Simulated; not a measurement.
# N2Er6In2, PBE +U: a self-consistent calculation at fixed positions

Program: an electronic-structure code (development build), plane waves with its own PAW datasets. The cell matches entry 1533901 of the Crystallography Open Database, at 0.986 times its volume per atom.

## Input

Lengths are in Å, energies in eV and positions fractional. Keys for the starting density, mixing and convergence are left out.

```yaml
crystal:
  lattice:
    - [4.71476213, 4.71476213, 0.0]
    - [4.71476213, -4.71476213, 0.0]
    - [0.0, 0.0, 4.71476213]
  atoms:
    - { symbol: "N", position: [0.0, 0.5, 0.5], spin: 0.0 }
    - { symbol: "N", position: [0.5, 0.0, 0.5], spin: 0.0 }
    - { symbol: Er, position: [0.0, 0.5, 0.0], spin: 3.0 }
    - { symbol: Er, position: [0.5, 0.0, 0.0], spin: 3.0 }
    - { symbol: Er, position: [0.25, 0.75, 0.5], spin: 3.0 }
    - { symbol: Er, position: [0.75, 0.25, 0.5], spin: 3.0 }
    - { symbol: Er, position: [0.25, 0.25, 0.5], spin: 3.0 }
    - { symbol: Er, position: [0.75, 0.75, 0.5], spin: 3.0 }
    - { symbol: In, position: [0.0, 0.0, 0.0], spin: 0.0 }
    - { symbol: In, position: [0.5, 0.5, 0.0], spin: 0.0 }
kpoints:
  mp_grid: { grid: [3, 3, 4], shift: [0.5, 0.5, 0.5] }
magnetization:
  spin_polarized: true
scf:
  occupations: { method: gaussian, width: 0.1311 }
hamiltonian:
  pseudopotentials: { kind: paw }
  xc: pbe
  hubbard:
    projectors: all-electron-ortho-atomic
    sites: [{ species: Er, l: f, u_eff: 3.8 }]
basis:
  ecutwfc: 420
```

## Result

- Free energy: -84492.8326 eV per cell, -8449.2833 eV per atom (its zero depends on the PAW datasets)
- Energy extrapolated to zero smearing: -84492.7852 eV per cell
- Valence electrons: 168
- k-points at the start of the run: 18 (the crystal's symmetry wasn't imposed)
- Spin: collinear
- Total spin moment of the cell: about 16.8 μB

Electrons near each atom are the smooth valence density's integral over a sphere (radii in Å: N 1.02, Er 1.40, In 1.40). The spheres may overlap, only waves up to 11 Å⁻¹ are summed, and the values aren't ionic charges. The spin moments are the program's own, from other spheres that don't overlap.

| Atom | Electrons | Spin moment, μB |
|---|---|---|
| N 1 | 4.92 | -0.01 |
| N 2 | 4.92 | -0.01 |
| Er 3 | 20.01 | 2.79 |
| Er 4 | 20.01 | 2.79 |
| Er 5 | 20.01 | 2.79 |
| Er 6 | 20.01 | 2.79 |
| Er 7 | 20.01 | 2.79 |
| Er 8 | 20.01 | 2.79 |
| In 9 | 11.61 | -0.01 |
| In 10 | 11.61 | -0.01 |

Long-wave Fourier components of the smooth valence density, as its integral over the cell times exp(-iG·r), in electrons:

| h k l | d, Å | Re | Im |
|---|---|---|---|
| 0 0 1 | 4.715 | -24.2 | 0.00 |
| 1 1 0 | 4.715 | -24.2 | 0.00 |
| 1 -1 0 | 4.715 | -24.2 | 0.00 |
| 0 2 0 | 3.334 | -6.60 | 0.00 |
| 1 1 1 | 3.334 | -6.57 | 0.00 |
| 1 1 -1 | 3.334 | -6.61 | 0.00 |
| 1 -1 1 | 3.334 | -6.61 | 0.00 |
| 1 -1 -1 | 3.334 | -6.57 | 0.00 |
| 2 0 0 | 3.334 | -6.57 | 0.00 |
| 0 2 1 | 2.722 | 88.0 | 0.00 |
| 0 2 -1 | 2.722 | 88.1 | 0.00 |
| 2 0 1 | 2.722 | 88.0 | 0.00 |
| 2 0 -1 | 2.722 | 88.0 | 0.00 |
| 0 0 2 | 2.357 | 89.0 | 0.00 |

This state isn't known to be the ground state. An open f shell has many self-consistent states, and a run often ends in a higher one.
